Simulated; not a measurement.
# Ir4Cm2, a composed functional: a self-consistent calculation at fixed positions

Program: an electronic-structure code (development build), plane waves with its own PAW datasets. The cell is strained, with displaced atoms. It was generated, and needn't be a real material.

## Input

Lengths are in Å, energies in eV and positions fractional. Keys for the starting density, mixing and convergence are left out.

```yaml
crystal:
  lattice:
    - [0.04462, 3.722729, 3.934045]
    - [3.815543, 0.054391, 3.924273]
    - [3.746949, 3.644363, 0.122986]
  atoms:
    - { symbol: Ir, position: [0.667185, 0.613905, 0.625182], spin: 1.0 }
    - { symbol: Ir, position: [0.115585, 0.623518, 0.621235], spin: -1.0 }
    - { symbol: Ir, position: [0.628163, 0.614523, 0.121712], spin: -1.0 }
    - { symbol: Ir, position: [0.617007, 0.116567, 0.621386], spin: 1.0 }
    - { symbol: Cm, position: [0.995788, 0.028668, 0.991381], spin: -7.0 }
    - { symbol: Cm, position: [0.242936, 0.247569, 0.274319], spin: -7.0 }
kpoints:
  mp_grid: { grid: [3, 3, 3], shift: [0, 0, 0] }
magnetization:
  spin_polarized: true
scf:
  occupations: { method: fermi_dirac }
hamiltonian:
  pseudopotentials: { kind: paw }
  xc:
    exchange: pbe
    correlation: pbe
    exx: { coeff: 0.171, omega: 0.223 }
basis:
  ecutwfc: 420
```

## Result

The hybrid ran on the mesh above. Its free energy and density were then corrected to a 4×4×4 mesh, by adding the change that a PBE run showed between the two meshes.

- Free energy: -80134.6597 eV per cell, -13355.7766 eV per atom (its zero depends on the PAW datasets)
- Valence electrons: 104
- k-points at the start of the run: 14
- Spin: collinear
- Total spin moment of the cell: about -13.8 μB

Electrons near each atom are the smooth valence density's integral over a sphere (radii in Å: Ir 1.40, Cm 1.40). The spheres may overlap, only waves up to 11 Å⁻¹ are summed, and the values aren't ionic charges. The spin moments are the program's own, from other spheres that don't overlap.

| Atom | Electrons | Spin moment, μB |
|---|---|---|
| Ir 1 | 16.34 | 0.10 |
| Ir 2 | 16.31 | 0.14 |
| Ir 3 | 16.29 | 0.20 |
| Ir 4 | 16.27 | 0.18 |
| Cm 5 | 15.55 | -6.73 |
| Cm 6 | 15.51 | -6.78 |

Long-wave Fourier components of the smooth valence density, as its integral over the cell times exp(-iG·r), in electrons:

| h k l | d, Å | Re | Im |
|---|---|---|---|
| 1 1 1 | 4.422 | -0.02 | -11.5 |
| 1 0 0 | 4.357 | -1.98 | 8.30 |
| 0 1 0 | 4.339 | -6.41 | 2.37 |
| 0 0 1 | 4.237 | -7.70 | 6.13 |
| 1 1 0 | 3.865 | -4.03 | -2.39 |
| 0 1 1 | 3.758 | -0.69 | 0.08 |
| 1 0 1 | 3.655 | -3.18 | 2.58 |
| 1 2 1 | 2.735 | 16.8 | -1.43 |
| 2 1 1 | 2.704 | 17.7 | 3.60 |
| 1 0 -1 | 2.655 | 16.0 | -0.59 |
| 1 -1 0 | 2.629 | 15.6 | -2.07 |
| 1 1 2 | 2.610 | 15.9 | 0.86 |
| 0 1 -1 | 2.610 | 15.7 | -0.67 |
| 2 2 1 | 2.354 | 16.0 | -19.4 |

This state isn't known to be the ground state. An open f shell has many self-consistent states, and a run often ends in a higher one.
